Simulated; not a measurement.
# N2CLi2, PBE: a self-consistent calculation at fixed positions

Program: an electronic-structure code (development build), plane waves with its own PAW datasets. The cell matches entry 4031435 of the Crystallography Open Database, at 0.996 times its volume per atom.

## Input

Lengths are in Å, energies in eV and positions fractional. Keys for the starting density, mixing and convergence are left out.

```yaml
crystal:
  lattice:
    - [0.0, 3.681443, 0.0]
    - [3.681443, 0.0, 0.0]
    - [1.840721, 1.840721, -4.327468]
  atoms:
    - { symbol: "N", position: [0.1419, 0.1419, 0.7162] }
    - { symbol: "N", position: [0.8581, 0.8581, 0.2838] }
    - { symbol: C, position: [0.0, 0.0, 0.0] }
    - { symbol: Li, position: [0.75, 0.25, 0.5] }
    - { symbol: Li, position: [0.25, 0.75, 0.5] }
kpoints:
  mp_grid: { grid: [5, 5, 4], shift: [0.5, 0.5, 0.5] }
magnetization:
  spin_polarized: false
scf:
  occupations: { method: fermi_dirac }
  lower_state_search: "off"
hamiltonian:
  pseudopotentials: { kind: paw }
  xc: pbe
basis:
  ecutwfc: 420
```

## Result

- Free energy: -1431.7226 eV per cell, -286.3445 eV per atom (its zero depends on the PAW datasets)
- Energy extrapolated to zero smearing: -1431.7226 eV per cell
- Valence electrons: 20
- k-points at the start of the run: 30
- Spin: not polarised

Electrons near each atom are the smooth valence density's integral over a sphere (radii in Å: N 1.02, C 1.06, Li 1.40). The spheres may overlap, only waves up to 11 Å⁻¹ are summed, and the values aren't ionic charges.

| Atom | Electrons |
|---|---|
| N 1 | 5.37 |
| N 2 | 5.37 |
| C 3 | 5.26 |
| Li 4 | 3.32 |
| Li 5 | 3.32 |

Long-wave Fourier components of the smooth valence density, as its integral over the cell times exp(-iG·r), in electrons:

| h k l | d, Å | Re | Im |
|---|---|---|---|
| 0 0 1 | 4.327 | -3.51 | 0.00 |
| 0 1 0 | 3.388 | 7.23 | 0.00 |
| 1 0 0 | 3.388 | 7.23 | 0.00 |
| 0 1 1 | 3.388 | 7.23 | 0.00 |
| 1 0 1 | 3.388 | 7.23 | 0.00 |
| 1 1 1 | 2.603 | 4.43 | 0.00 |
| 1 -1 0 | 2.603 | 4.43 | 0.00 |
| 0 1 2 | 2.271 | -3.21 | 0.00 |
| 0 1 -1 | 2.271 | -3.21 | 0.00 |
| 1 0 2 | 2.271 | -3.21 | 0.00 |
| 1 0 -1 | 2.271 | -3.21 | 0.00 |
| 1 1 0 | 2.231 | 3.55 | 0.00 |
| 1 1 2 | 2.231 | 3.55 | 0.00 |
| 1 -1 1 | 2.231 | 3.55 | 0.00 |

This state isn't known to be the ground state.
